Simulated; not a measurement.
# Hg4Br4S4Cu4, a composed functional: a self-consistent calculation at fixed positions

Program: an electronic-structure code (development build), plane waves with its own PAW datasets. The cell is strained, with displaced atoms. It was generated, and needn't be a real material.

## Input

Lengths are in Å, energies in eV and positions fractional. Keys for the starting density, mixing and convergence are left out.

```yaml
crystal:
  lattice:
    - [10.163577, 0.053098, 0.100608]
    - [0.04872, 9.476819, 0.073212]
    - [0.041595, 0.032988, 4.254014]
  atoms:
    - { symbol: Hg, position: [0.24343, 0.207472, 0.506182] }
    - { symbol: Hg, position: [0.742392, 0.77454, 0.494329] }
    - { symbol: Br, position: [0.256449, 0.984663, 0.00502] }
    - { symbol: Br, position: [0.744352, 0.003597, 0.997898] }
    - { symbol: Hg, position: [0.492425, 0.484084, 0.535186] }
    - { symbol: Hg, position: [0.018141, 0.51054, 0.530131] }
    - { symbol: S, position: [0.46738, 0.257895, 0.488005] }
    - { symbol: S, position: [0.533785, 0.762677, 0.488479] }
    - { symbol: S, position: [0.983393, 0.755718, 0.484812] }
    - { symbol: S, position: [0.00789, 0.246181, 0.481038] }
    - { symbol: Br, position: [0.267809, 0.55959, 0.037236] }
    - { symbol: Br, position: [0.74162, 0.478052, 0.99881] }
    - { symbol: Cu, position: [0.579346, 0.206404, 0.952566] }
    - { symbol: Cu, position: [0.437188, 0.794863, 0.988313] }
    - { symbol: Cu, position: [0.073618, 0.787972, 0.998275] }
    - { symbol: Cu, position: [0.918076, 0.202922, 0.00749] }
kpoints:
  mp_grid: { grid: [2, 2, 4], shift: [0.0, 0.0, 0.0] }
magnetization:
  spin_polarized: false
scf:
  occupations: { method: fermi_dirac }
  lower_state_search: "off"
hamiltonian:
  pseudopotentials: { kind: paw }
  xc: { exchange: r2scan, correlation: pbe }
basis:
  ecutwfc: 500
```

## Result

- Free energy: -96623.8322 eV per cell, -6038.9895 eV per atom (its zero depends on the PAW datasets)
- Energy extrapolated to zero smearing: -96623.8293 eV per cell
- Valence electrons: 208
- k-points at the start of the run: 12
- Spin: not polarised

Electrons near each atom are the smooth valence density's integral over a sphere (radii in Å: Hg 1.40, Br 1.40, S 1.32, Cu 1.40). The spheres may overlap, only waves up to 11 Å⁻¹ are summed, and the values aren't ionic charges.

| Atom | Electrons |
|---|---|
| Hg 1 | 18.60 |
| Hg 2 | 18.79 |
| Br 3 | 6.14 |
| Br 4 | 6.15 |
| Hg 5 | 18.64 |
| Hg 6 | 18.52 |
| S 7 | 5.66 |
| S 8 | 5.64 |
| S 9 | 5.49 |
| S 10 | 5.40 |
| Br 11 | 6.07 |
| Br 12 | 6.09 |
| Cu 13 | 18.22 |
| Cu 14 | 18.34 |
| Cu 15 | 18.35 |
| Cu 16 | 18.31 |

Long-wave Fourier components of the smooth valence density, as its integral over the cell times exp(-iG·r), in electrons:

| h k l | d, Å | Re | Im |
|---|---|---|---|
| 1 0 0 | 10.162 | -2.28 | -0.08 |
| 0 1 0 | 9.476 | -9.02 | 2.01 |
| 1 1 0 | 6.965 | -3.03 | 2.83 |
| 1 -1 0 | 6.895 | 3.44 | 0.67 |
| 2 0 0 | 5.081 | 36.6 | -5.28 |
| 0 2 0 | 4.738 | -53.9 | -3.76 |
| 2 1 0 | 4.497 | -23.1 | 3.07 |
| 2 -1 0 | 4.459 | -31.0 | -0.36 |
| 1 2 0 | 4.311 | -1.37 | -12.7 |
| 1 -2 0 | 4.277 | -0.06 | 3.67 |
| 0 0 1 | 4.253 | 5.86 | 9.23 |
| 1 0 1 | 3.951 | -1.94 | -2.16 |
| 0 1 1 | 3.902 | 43.8 | -1.50 |
| 1 0 -1 | 3.896 | 0.01 | 10.5 |

This state isn't known to be the ground state.
